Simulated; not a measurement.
# CoNbSn, r2SCAN: a self-consistent calculation at fixed positions

Program: an electronic-structure code (development build), plane waves with its own PAW datasets. The cell is strained, with displaced atoms. It was generated, and needn't be a real material.

## Input

Lengths are in Å, energies in eV and positions fractional. Keys for the starting density, mixing and convergence are left out.

```yaml
crystal:
  lattice:
    - [-0.006203, 2.908001, 3.038858]
    - [2.905558, 0.041214, 2.991441]
    - [2.993301, 2.948327, -0.046529]
  atoms:
    - { symbol: Co, position: [0.497956, 0.495091, 0.515114] }
    - { symbol: Nb, position: [0.953582, 0.037264, 0.993983] }
    - { symbol: Sn, position: [0.224512, 0.273322, 0.224745] }
kpoints:
  mp_grid: { grid: [5, 5, 5], shift: [0.5, 0.0, 0.5] }
magnetization:
  spin_polarized: false
scf:
  occupations: { method: fermi_dirac }
  lower_state_search: "off"
hamiltonian:
  pseudopotentials: { kind: paw }
  xc: r2scan
basis:
  ecutwfc: 500
```

## Result

- Free energy: -15731.0516 eV per cell, -5243.6839 eV per atom (its zero depends on the PAW datasets)
- Energy extrapolated to zero smearing: -15731.0023 eV per cell
- Valence electrons: 44
- k-points at the start of the run: 63
- Spin: not polarised

Electrons near each atom are the smooth valence density's integral over a sphere (radii in Å: Co 1.39, Nb 1.40, Sn 1.40). The spheres may overlap, only waves up to 11 Å⁻¹ are summed, and the values aren't ionic charges.

| Atom | Electrons |
|---|---|
| Co 1 | 16.83 |
| Nb 2 | 11.50 |
| Sn 3 | 13.05 |

Long-wave Fourier components of the smooth valence density, as the integral over the cell of the density times exp(-iG·r), in electrons:

| h k l | d, Å | Re | Im |
|---|---|---|---|
| 0 0 1 | 3.490 | -4.20 | -7.49 |
| 1 0 0 | 3.425 | -4.64 | -6.86 |
| 1 1 1 | 3.420 | -7.32 | 10.4 |
| 0 1 0 | 3.355 | -7.28 | -11.0 |
| 1 1 0 | 3.037 | 11.3 | 0.84 |
| 0 1 1 | 2.951 | 10.9 | -2.21 |
| 1 0 1 | 2.907 | 11.0 | -1.44 |
| 1 0 -1 | 2.150 | 19.9 | 2.16 |
| 2 1 1 | 2.101 | 18.9 | 2.94 |
| 1 1 2 | 2.100 | 19.1 | 0.89 |
| 0 1 -1 | 2.099 | 19.1 | -1.52 |
| 1 2 1 | 2.084 | 19.3 | -0.62 |
| 1 -1 0 | 2.042 | 18.1 | 3.35 |
| 1 1 -1 | 1.840 | -6.26 | -5.68 |

This state isn't known to be the ground state. Spin polarisation was switched off, and a magnetic state may lie much lower.
